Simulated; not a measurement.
# F6Cr2Cs2, PBE with spin-orbit coupling: a self-consistent calculation at fixed positions

Program: an electronic-structure code (development build), plane waves with its own PAW datasets. The cell is a known structure type with other elements put in, at an estimated volume. It was generated, and needn't be a real material.

## Input

Lengths are in Å, energies in eV and positions fractional. Keys for the starting density, mixing and convergence are left out.

```yaml
crystal:
  lattice:
    - [-0.389598, 6.047531, 0.0]
    - [2.83069, 3.023766, 4.452986]
    - [2.83069, 3.023766, -4.452986]
  atoms:
    - { symbol: F, position: [0.963, 0.239, 0.239] }
    - { symbol: F, position: [0.037, 0.761, 0.761] }
    - { symbol: F, position: [0.5, 0.2305, 0.7695] }
    - { symbol: F, position: [0.5, 0.7695, 0.2305] }
    - { symbol: F, position: [0.442, 0.278, 0.278] }
    - { symbol: F, position: [0.558, 0.722, 0.722] }
    - { symbol: Cr, position: [0.5, 0.5, 0.5] }
    - { symbol: Cs, position: [0.0, 0.2516, 0.7484] }
    - { symbol: Cs, position: [0.0, 0.7484, 0.2516] }
    - { symbol: Cr, position: [0.5, 0.0, 0.0] }
kpoints:
  mp_grid: { grid: [4, 4, 4], shift: [0.0, 0.0, 0.0] }
magnetization:
  noncollinear: true
  spin_orbit: true
scf:
  occupations: { method: gaussian, width: 0.1904 }
hamiltonian:
  pseudopotentials: { kind: paw_fr }
  xc: pbe
basis:
  ecutwfc: 420
```

## Result

- Free energy: -22958.7310 eV per cell, -2295.8731 eV per atom (its zero depends on the PAW datasets)
- Energy extrapolated to zero smearing: -22958.5498 eV per cell
- Valence electrons: 88
- k-points at the start of the run: 24
- Spin: spinor wavefunctions, with every site's spin moment under 0.01 μB

Electrons near each atom are the smooth valence density's integral over a sphere (radii in Å: F 0.96, Cr 1.40, Cs 1.40). The spheres may overlap, only waves up to 11 Å⁻¹ are summed, and the values aren't ionic charges.

| Atom | Electrons |
|---|---|
| F 1 | 6.69 |
| F 2 | 6.69 |
| F 3 | 6.69 |
| F 4 | 6.69 |
| F 5 | 6.70 |
| F 6 | 6.70 |
| Cr 7 | 13.09 |
| Cs 8 | 6.74 |
| Cs 9 | 6.74 |
| Cr 10 | 13.13 |

Long-wave Fourier components of the smooth valence density, as its integral over the cell times exp(-iG·r), in electrons:

| h k l | d, Å | Re | Im |
|---|---|---|---|
| 1 0 1 | 5.003 | -0.28 | 0.00 |
| 1 1 0 | 5.003 | -0.28 | 0.00 |
| 0 0 1 | 4.998 | 0.10 | 0.00 |
| 0 1 0 | 4.998 | 0.10 | 0.00 |
| 0 1 -1 | 4.453 | 25.0 | 0.00 |
| 1 0 0 | 4.417 | -24.1 | 0.00 |
| 1 1 1 | 4.142 | -23.7 | 0.00 |
| 1 -1 1 | 3.136 | -14.3 | 0.00 |
| 1 1 -1 | 3.136 | -14.3 | 0.00 |
| 1 0 2 | 3.033 | -13.4 | 0.00 |
| 1 2 0 | 3.033 | -13.4 | 0.00 |
| 2 1 1 | 3.024 | 16.5 | 0.00 |
| 0 1 1 | 3.019 | 14.6 | 0.00 |
| 1 2 -1 | 2.665 | 5.00 | 0.00 |

A later search on this cell and these settings reached a state 489 meV per atom lower, so the state above isn't the ground state.
